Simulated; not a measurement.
# Au2Si8Hg6, r2SCAN: a self-consistent calculation at fixed positions

Program: an electronic-structure code (development build), plane waves with its own PAW datasets. The cell is a known structure type with other elements put in, then strained and with its atoms displaced. It was generated, and needn't be a real material.

## Input

Lengths are in Å, energies in eV and positions fractional. Keys for the starting density, mixing and convergence are left out.

```yaml
crystal:
  lattice:
    - [5.916776, -0.080976, 0.025128]
    - [-0.145895, 11.162287, -0.131982]
    - [0.022259, -0.064891, 5.505148]
  atoms:
    - { symbol: Au, position: [0.258582, 0.740071, 0.307973] }
    - { symbol: Au, position: [0.758265, 0.244141, 0.713317] }
    - { symbol: Si, position: [0.536714, 0.247911, 0.036302] }
    - { symbol: Si, position: [0.956882, 0.243834, 0.038585] }
    - { symbol: Si, position: [0.055665, 0.737169, 0.935899] }
    - { symbol: Si, position: [0.469454, 0.74629, 0.916098] }
    - { symbol: Hg, position: [0.242191, 0.238505, 0.596283] }
    - { symbol: Hg, position: [0.760195, 0.757976, 0.406556] }
    - { symbol: Hg, position: [0.244103, 0.009742, 0.160315] }
    - { symbol: Hg, position: [0.249701, 0.489685, 0.158556] }
    - { symbol: Hg, position: [0.772256, 0.980487, 0.847432] }
    - { symbol: Hg, position: [0.7584, 0.514914, 0.851998] }
    - { symbol: Si, position: [0.282484, 0.644651, 0.655433] }
    - { symbol: Si, position: [0.234918, 0.875785, 0.684601] }
    - { symbol: Si, position: [0.734831, 0.367015, 0.339105] }
    - { symbol: Si, position: [0.743426, 0.137806, 0.368506] }
kpoints:
  mp_grid: { grid: [3, 2, 3], shift: [0.0, 0.0, 0.5] }
magnetization:
  spin_polarized: false
scf:
  occupations: { method: fermi_dirac }
  lower_state_search: "off"
hamiltonian:
  pseudopotentials: { kind: paw }
  xc: r2scan
basis:
  ecutwfc: 500
```

## Result

- Free energy: -114395.8465 eV per cell, -7149.7404 eV per atom (its zero depends on the PAW datasets)
- Energy extrapolated to zero smearing: -114395.7289 eV per cell
- Valence electrons: 190
- k-points at the start of the run: 10
- Spin: not polarised

Electrons near each atom are the smooth valence density's integral over a sphere (radii in Å: Au 1.40, Si 1.40, Hg 1.40). The spheres may overlap, only waves up to 11 Å⁻¹ are summed, and the values aren't ionic charges.

| Atom | Electrons |
|---|---|
| Au 1 | 18.26 |
| Au 2 | 18.56 |
| Si 3 | 3.61 |
| Si 4 | 3.69 |
| Si 5 | 3.60 |
| Si 6 | 3.61 |
| Hg 7 | 18.52 |
| Hg 8 | 18.50 |
| Hg 9 | 18.49 |
| Hg 10 | 18.50 |
| Hg 11 | 18.50 |
| Hg 12 | 18.50 |
| Si 13 | 3.90 |
| Si 14 | 3.32 |
| Si 15 | 3.26 |
| Si 16 | 3.48 |

Long-wave Fourier components of the smooth valence density, as its integral over the cell times exp(-iG·r), in electrons:

| h k l | d, Å | Re | Im |
|---|---|---|---|
| 0 1 0 | 11.157 | 1.90 | 1.72 |
| 1 0 0 | 5.915 | 5.13 | -0.29 |
| 0 2 0 | 5.579 | -11.1 | -3.65 |
| 0 0 1 | 5.504 | 5.01 | 1.35 |
| 1 -1 0 | 5.285 | -0.25 | 2.01 |
| 1 1 0 | 5.169 | 5.59 | -0.35 |
| 0 1 -1 | 4.982 | -36.3 | -3.45 |
| 0 1 1 | 4.891 | 31.9 | 1.05 |
| 1 -2 0 | 4.113 | 7.26 | -1.22 |
| 1 0 1 | 4.045 | -52.3 | 5.54 |
| 1 0 -1 | 4.014 | 54.1 | -0.43 |
| 1 2 0 | 4.005 | -3.14 | -0.20 |
| 0 2 -1 | 3.965 | 59.0 | 4.86 |
| 0 2 1 | 3.873 | 60.3 | -1.01 |

This state isn't known to be the ground state.
